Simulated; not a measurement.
# O7As2Mg2, PBE: a self-consistent calculation at fixed positions

Program: an electronic-structure code (development build), plane waves with its own PAW datasets. The cell is strained, with displaced atoms. It was generated, and needn't be a real material.

## Input

Lengths are in Å, energies in eV and positions fractional. Keys for the starting density, mixing and convergence are left out.

```yaml
crystal:
  lattice:
    - [3.343938, 4.284469, 0.036905]
    - [3.295301, -4.246826, 0.043936]
    - [1.094941, 0.01035, -4.706936]
  atoms:
    - { symbol: O, position: [0.374183, 0.062503, 0.316941] }
    - { symbol: O, position: [0.920277, 0.608914, 0.683236] }
    - { symbol: O, position: [0.596852, 0.912477, 0.730257] }
    - { symbol: O, position: [0.035018, 0.388675, 0.248123] }
    - { symbol: As, position: [0.238598, 0.234515, 0.13847] }
    - { symbol: As, position: [0.732142, 0.748355, 0.893135] }
    - { symbol: O, position: [0.438858, 0.403416, 0.76701] }
    - { symbol: O, position: [0.593504, 0.561526, 0.268304] }
    - { symbol: O, position: [0.961821, 0.998337, 0.022944] }
    - { symbol: Mg, position: [0.310299, 0.744661, 0.482554] }
    - { symbol: Mg, position: [0.674722, 0.305465, 0.505499] }
kpoints:
  mp_grid: { grid: [4, 4, 4], shift: [0.5, 0.5, 0.5] }
magnetization:
  spin_polarized: false
scf:
  occupations: { method: fermi_dirac }
  lower_state_search: "off"
hamiltonian:
  pseudopotentials: { kind: paw }
  xc: pbe
basis:
  ecutwfc: 420
```

## Result

- Free energy: -17530.6656 eV per cell, -1593.6969 eV per atom (its zero depends on the PAW datasets)
- Energy extrapolated to zero smearing: -17530.6656 eV per cell
- Valence electrons: 92
- k-points at the start of the run: 32
- Spin: not polarised

Electrons near each atom are the smooth valence density's integral over a sphere (radii in Å: O 0.95, As 1.40, Mg 1.40). The spheres may overlap, only waves up to 11 Å⁻¹ are summed, and the values aren't ionic charges.

| Atom | Electrons |
|---|---|
| O 1 | 6.05 |
| O 2 | 5.78 |
| O 3 | 6.08 |
| O 4 | 5.84 |
| As 5 | 16.45 |
| As 6 | 16.68 |
| O 7 | 5.67 |
| O 8 | 5.70 |
| O 9 | 5.73 |
| Mg 10 | 9.76 |
| Mg 11 | 9.92 |

Long-wave Fourier components of the smooth valence density, as the integral over the cell of the density times exp(-iG·r), in electrons:

| h k l | d, Å | Re | Im |
|---|---|---|---|
| 1 0 0 | 5.189 | -9.93 | 2.70 |
| 0 1 0 | 5.136 | -5.00 | 0.26 |
| 0 0 1 | 4.720 | 1.11 | -3.08 |
| 1 -1 0 | 4.265 | 16.6 | -3.60 |
| 1 0 1 | 3.837 | -9.96 | -1.60 |
| 0 1 1 | 3.811 | -12.3 | -1.15 |
| 1 1 0 | 3.242 | -14.3 | -6.17 |
| 1 0 -1 | 3.225 | 29.7 | 6.15 |
| 0 1 -1 | 3.215 | 25.6 | 0.53 |
| 1 -1 1 | 3.167 | 31.2 | 6.55 |
| 1 -1 -1 | 3.162 | 32.4 | 7.82 |
| 1 1 1 | 2.989 | -31.7 | 1.19 |
| 2 -1 0 | 2.615 | 2.77 | 6.21 |
| 2 0 0 | 2.595 | -10.8 | -1.18 |

This state isn't known to be the ground state.
